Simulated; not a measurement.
# Rh4As12, PBEsol: a self-consistent calculation at fixed positions

Program: an electronic-structure code (development build), plane waves with its own PAW datasets. The cell is strained, with displaced atoms. It was generated, and needn't be a real material.

## Input

Lengths are in Å, energies in eV and positions fractional. Keys for the starting density, mixing and convergence are left out.

```yaml
crystal:
  lattice:
    - [-4.360328, 4.352634, 4.36477]
    - [4.373678, -4.275261, 4.300747]
    - [4.400038, 4.314971, -4.287397]
  atoms:
    - { symbol: Rh, position: [0.516355, 0.502861, 0.497858] }
    - { symbol: Rh, position: [0.999341, 0.982416, 0.502533] }
    - { symbol: Rh, position: [0.485663, 0.008595, 0.002981] }
    - { symbol: Rh, position: [0.966974, 0.464395, 0.951568] }
    - { symbol: As, position: [0.542527, 0.175462, 0.358359] }
    - { symbol: As, position: [0.81033, 0.177436, 0.670961] }
    - { symbol: As, position: [0.522099, 0.86403, 0.681847] }
    - { symbol: As, position: [0.174453, 0.839931, 0.311001] }
    - { symbol: As, position: [0.320504, 0.504286, 0.140511] }
    - { symbol: As, position: [0.638352, 0.775492, 0.153806] }
    - { symbol: As, position: [0.631432, 0.512325, 0.837893] }
    - { symbol: As, position: [0.357165, 0.203966, 0.853975] }
    - { symbol: As, position: [0.169279, 0.342027, 0.481609] }
    - { symbol: As, position: [0.165614, 0.667952, 0.821895] }
    - { symbol: As, position: [0.831155, 0.674288, 0.52408] }
    - { symbol: As, position: [0.842927, 0.339115, 0.181634] }
kpoints:
  mp_grid: { grid: [3, 3, 3], shift: [0.5, 0.5, 0.5] }
magnetization:
  spin_polarized: false
scf:
  occupations: { method: gaussian, width: 0.0106 }
  lower_state_search: "off"
hamiltonian:
  pseudopotentials: { kind: paw }
  xc: pbesol
basis:
  ecutwfc: 420
```

## Result

- Free energy: -83113.5695 eV per cell, -5194.5981 eV per atom (its zero depends on the PAW datasets)
- Energy extrapolated to zero smearing: -83113.5695 eV per cell
- Valence electrons: 248
- k-points at the start of the run: 14
- Spin: not polarised

Electrons near each atom are the smooth valence density's integral over a sphere (radii in Å: Rh 1.40, As 1.40). The spheres may overlap, only waves up to 11 Å⁻¹ are summed, and the values aren't ionic charges.

| Atom | Electrons |
|---|---|
| Rh 1 | 16.73 |
| Rh 2 | 16.41 |
| Rh 3 | 16.61 |
| Rh 4 | 16.87 |
| As 5 | 14.12 |
| As 6 | 14.55 |
| As 7 | 13.91 |
| As 8 | 13.82 |
| As 9 | 14.04 |
| As 10 | 14.00 |
| As 11 | 14.12 |
| As 12 | 14.08 |
| As 13 | 13.91 |
| As 14 | 14.05 |
| As 15 | 14.30 |
| As 16 | 13.95 |

Long-wave Fourier components of the smooth valence density, as the integral over the cell of the density times exp(-iG·r), in electrons:

| h k l | d, Å | Re | Im |
|---|---|---|---|
| 0 0 1 | 6.194 | -9.99 | 6.44 |
| 1 0 0 | 6.183 | -19.8 | 6.34 |
| 0 1 0 | 6.174 | -19.7 | -2.05 |
| 1 0 -1 | 6.156 | -11.9 | -6.47 |
| 1 -1 0 | 6.138 | -13.6 | -2.07 |
| 0 1 -1 | 6.073 | -16.3 | 0.75 |
| 1 -1 -1 | 4.387 | -45.6 | 4.92 |
| 1 -1 1 | 4.333 | -44.7 | 1.50 |
| 1 1 -1 | 4.332 | -37.9 | -2.04 |
| 0 1 1 | 3.592 | -13.5 | -2.13 |
| 1 0 1 | 3.579 | -18.8 | -7.67 |
| 1 1 0 | 3.575 | -7.45 | -1.95 |
| 1 0 -2 | 3.563 | -18.3 | -2.53 |
| 2 -1 -1 | 3.563 | -19.1 | 11.3 |

This state isn't known to be the ground state.
